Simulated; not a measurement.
# F6CuSn, HSE06: a self-consistent calculation at fixed positions

Program: an electronic-structure code (development build), plane waves with its own PAW datasets. The cell is strained, with displaced atoms. It was generated, and needn't be a real material.

## Input

Lengths are in Å, energies in eV and positions fractional. Keys for the starting density, mixing and convergence are left out.

```yaml
crystal:
  lattice:
    - [2.555879, 4.434862, 0.088812]
    - [-2.507205, 4.406759, 0.052467]
    - [-2.490792, 1.532796, 4.546177]
  atoms:
    - { symbol: F, position: [0.377228, 0.642349, 0.220428] }
    - { symbol: F, position: [0.960005, 0.247178, 0.212161] }
    - { symbol: F, position: [0.755495, 0.853752, 0.227415] }
    - { symbol: F, position: [0.568689, 0.459643, 0.773328] }
    - { symbol: F, position: [0.013731, 0.813145, 0.753955] }
    - { symbol: F, position: [0.133933, 0.29369, 0.705913] }
    - { symbol: Cu, position: [0.515539, 0.038068, 0.534296] }
    - { symbol: Sn, position: [0.021907, 0.990118, 0.013449] }
kpoints:
  mp_grid: { grid: [3, 3, 2], shift: [0, 0, 0] }
magnetization:
  spin_polarized: false
scf:
  occupations: { method: fermi_dirac }
hamiltonian:
  pseudopotentials: { kind: paw }
  xc: hse06
basis:
  ecutwfc: 420
```

## Result

The hybrid ran on the mesh above. Its free energy and density were then corrected to a 4×5×4 mesh, by adding the change that a PBE run showed between the two meshes.

- Free energy: -17496.2714 eV per cell, -2187.0339 eV per atom (its zero depends on the PAW datasets)
- Valence electrons: 75
- k-points at the start of the run: 10
- Spin: not polarised

Electrons near each atom are the smooth valence density's integral over a sphere (radii in Å: F 0.96, Cu 1.40, Sn 1.40). The spheres may overlap, only waves up to 11 Å⁻¹ are summed, and the values aren't ionic charges.

| Atom | Electrons |
|---|---|
| F 1 | 7.00 |
| F 2 | 6.74 |
| F 3 | 6.74 |
| F 4 | 6.69 |
| F 5 | 6.72 |
| F 6 | 6.74 |
| Cu 7 | 17.60 |
| Sn 8 | 13.89 |

Long-wave Fourier components of the smooth valence density, as its integral over the cell times exp(-iG·r), in electrons:

| h k l | d, Å | Re | Im |
|---|---|---|---|
| 0 0 1 | 4.539 | -2.76 | 2.68 |
| 1 0 0 | 4.234 | 0.44 | 1.14 |
| 0 1 1 | 4.168 | 0.10 | 3.23 |
| 1 1 0 | 4.164 | 1.27 | 3.34 |
| 1 1 1 | 3.762 | 21.3 | -9.23 |
| 0 1 0 | 3.673 | 19.0 | -1.44 |
| 1 0 -1 | 3.656 | 17.7 | 0.58 |
| 1 0 1 | 2.733 | 24.3 | -1.74 |
| 0 1 2 | 2.691 | 19.7 | -12.1 |
| 1 1 -1 | 2.656 | 27.2 | -2.27 |
| 2 1 0 | 2.558 | 8.22 | -9.32 |
| 1 2 1 | 2.534 | 7.02 | -8.09 |
| 1 -1 -1 | 2.531 | 3.26 | -0.90 |
| 1 1 2 | 2.352 | -10.4 | 9.76 |

This state isn't known to be the ground state.
